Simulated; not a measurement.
# Na4B4, RPBE with spin-orbit coupling: a self-consistent calculation at fixed positions

Program: an electronic-structure code (development build), plane waves with its own PAW datasets. The cell is a known structure type with other elements put in, at an estimated volume, with no exact symmetry. It was generated, and needn't be a real material.

## Input

Lengths are in Å, energies in eV and positions fractional. Keys for the starting density, mixing and convergence are left out.

```yaml
crystal:
  lattice:
    - [4.54213917, 0.19957369, 0.00879399]
    - [0.19870388, 4.53511911, -0.03303373]
    - [2.15642528, 0.05832995, 5.01922362]
  atoms:
    - { symbol: Na, position: [0.21013, 0.847418, 0.105189] }
    - { symbol: Na, position: [0.307488, 0.361067, 0.401608] }
    - { symbol: Na, position: [0.816812, 0.142198, 0.90584] }
    - { symbol: Na, position: [0.720385, 0.66843, 0.58974] }
    - { symbol: B, position: [0.19862, 0.841941, 0.608943] }
    - { symbol: B, position: [0.294073, 0.355973, 0.898557] }
    - { symbol: B, position: [0.785625, 0.129038, 0.4092] }
    - { symbol: B, position: [0.716575, 0.645627, 0.11564] }
kpoints:
  mp_grid: { grid: [4, 4, 4], shift: [0.5, 0.5, 0.5] }
magnetization:
  noncollinear: true
  spin_orbit: true
scf:
  occupations: { method: fermi_dirac }
hamiltonian:
  pseudopotentials: { kind: paw_fr }
  xc: rpbe
basis:
  ecutwfc: 420
```

## Result

- Free energy: -6569.8850 eV per cell, -821.2356 eV per atom (its zero depends on the PAW datasets)
- Energy extrapolated to zero smearing: -6569.8308 eV per cell
- Valence electrons: 48
- k-points at the start of the run: 32
- Spin: spinor wavefunctions, with every site's spin moment under 0.01 μB

Electrons near each atom are the smooth valence density's integral over a sphere (radii in Å: Na 1.40, B 1.15). The spheres may overlap, only waves up to 11 Å⁻¹ are summed, and the values aren't ionic charges.

| Atom | Electrons |
|---|---|
| Na 1 | 8.74 |
| Na 2 | 8.70 |
| Na 3 | 8.74 |
| Na 4 | 8.73 |
| B 5 | 2.29 |
| B 6 | 2.24 |
| B 7 | 2.27 |
| B 8 | 2.27 |

Long-wave Fourier components of the smooth valence density, as its integral over the cell times exp(-iG·r), in electrons:

| h k l | d, Å | Re | Im |
|---|---|---|---|
| 0 0 1 | 5.015 | -0.46 | -0.74 |
| 0 1 0 | 4.522 | 0.56 | 1.37 |
| 1 0 0 | 4.158 | 0.94 | 0.03 |
| 1 0 1 | 4.097 | -5.81 | 0.66 |
| 0 1 -1 | 3.383 | 9.89 | -1.70 |
| 0 1 1 | 3.334 | 10.5 | -0.15 |
| 1 1 0 | 3.201 | 5.44 | 1.33 |
| 1 1 1 | 3.152 | 16.6 | -2.59 |
| 1 -1 0 | 2.937 | 6.11 | 0.91 |
| 1 -1 1 | 2.931 | -16.6 | 1.29 |
| 1 0 -1 | 2.716 | 16.6 | -1.82 |
| 1 0 2 | 2.664 | 0.13 | 1.07 |
| 0 0 2 | 2.507 | 9.39 | -0.13 |
| 1 1 -1 | 2.397 | 11.1 | -0.76 |

This state isn't known to be the ground state.
